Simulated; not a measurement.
# Mn4Ba2F4, r2SCAN +U: a self-consistent calculation at fixed positions

Program: an electronic-structure code (development build), plane waves with its own PAW datasets. The cell is a known structure type with other elements put in, at an estimated volume. It was generated, and needn't be a real material.

## Input

Lengths are in Å, energies in eV and positions fractional. Keys for the starting density, mixing and convergence are left out.

```yaml
crystal:
  lattice:
    - [0.0, 7.33349953, 0.0]
    - [3.66674977, 0.0, 0.0]
    - [1.83337488, 1.83337488, -5.94032517]
  atoms:
    - { symbol: Mn, position: [0.375, 0.25, 0.5], spin: 4.5 }
    - { symbol: Mn, position: [0.875, 0.25, 0.5], spin: 4.5 }
    - { symbol: Mn, position: [0.125, 0.75, 0.5], spin: 4.5 }
    - { symbol: Mn, position: [0.625, 0.75, 0.5], spin: 4.5 }
    - { symbol: Ba, position: [0.0, 0.0, 0.0] }
    - { symbol: Ba, position: [0.5, 0.0, 0.0] }
    - { symbol: F, position: [0.1728, 0.3456, 0.3088] }
    - { symbol: F, position: [0.6728, 0.3456, 0.3088] }
    - { symbol: F, position: [0.3272, 0.6544, 0.6912] }
    - { symbol: F, position: [0.8272, 0.6544, 0.6912] }
kpoints:
  mp_grid: { grid: [3, 5, 3], shift: [0.0, 0.0, 0.0] }
magnetization:
  spin_polarized: true
scf:
  occupations: { method: tetrahedron }
hamiltonian:
  pseudopotentials: { kind: paw }
  xc: r2scan
  hubbard:
    projectors: all-electron-ortho-atomic
    sites: [{ species: Mn, l: d, u_eff: 4.86 }]
basis:
  ecutwfc: 500
```

## Result

- Free energy: -30775.6630 eV per cell, -3077.5663 eV per atom (its zero depends on the PAW datasets)
- Valence electrons: 108
- k-points at the start of the run: 23 (the crystal's symmetry wasn't imposed)
- Spin: collinear
- Total spin moment of the cell: about 16.1 μB

Electrons near each atom are the smooth valence density's integral over a sphere (radii in Å: Mn 1.40, Ba 1.40, F 0.96). The spheres may overlap, only waves up to 11 Å⁻¹ are summed, and the values aren't ionic charges. The spin moments are the program's own, from other spheres that don't overlap.

| Atom | Electrons | Spin moment, μB |
|---|---|---|
| Mn 1 | 14.31 | 4.12 |
| Mn 2 | 14.31 | 4.12 |
| Mn 3 | 14.59 | 3.36 |
| Mn 4 | 14.59 | 3.36 |
| Ba 5 | 7.50 | -0.24 |
| Ba 6 | 7.50 | -0.24 |
| F 7 | 6.78 | 0.07 |
| F 8 | 6.78 | 0.07 |
| F 9 | 6.78 | 0.07 |
| F 10 | 6.78 | 0.07 |

Long-wave Fourier components of the smooth valence density, as its integral over the cell times exp(-iG·r), in electrons:

| h k l | d, Å | Re | Im |
|---|---|---|---|
| 0 0 1 | 5.940 | -48.8 | 0.00 |
| 0 1 0 | 3.504 | -4.17 | 0.33 |
| 0 1 1 | 3.504 | -4.18 | -0.33 |
| 2 0 0 | 3.504 | -4.23 | -0.33 |
| 2 0 1 | 3.504 | -4.24 | 0.33 |
| 0 0 2 | 2.970 | 32.2 | 0.00 |
| 0 1 -1 | 2.691 | 25.0 | -0.36 |
| 0 1 2 | 2.691 | 25.0 | 0.36 |
| 2 0 -1 | 2.691 | 25.0 | 0.36 |
| 2 0 2 | 2.691 | 25.0 | -0.36 |
| 2 1 1 | 2.593 | -12.6 | 0.00 |
| 2 -1 0 | 2.593 | -12.6 | 0.00 |
| 2 1 0 | 2.376 | 32.4 | 0.00 |
| 2 -1 1 | 2.376 | 32.4 | 0.00 |

This state isn't known to be the ground state.
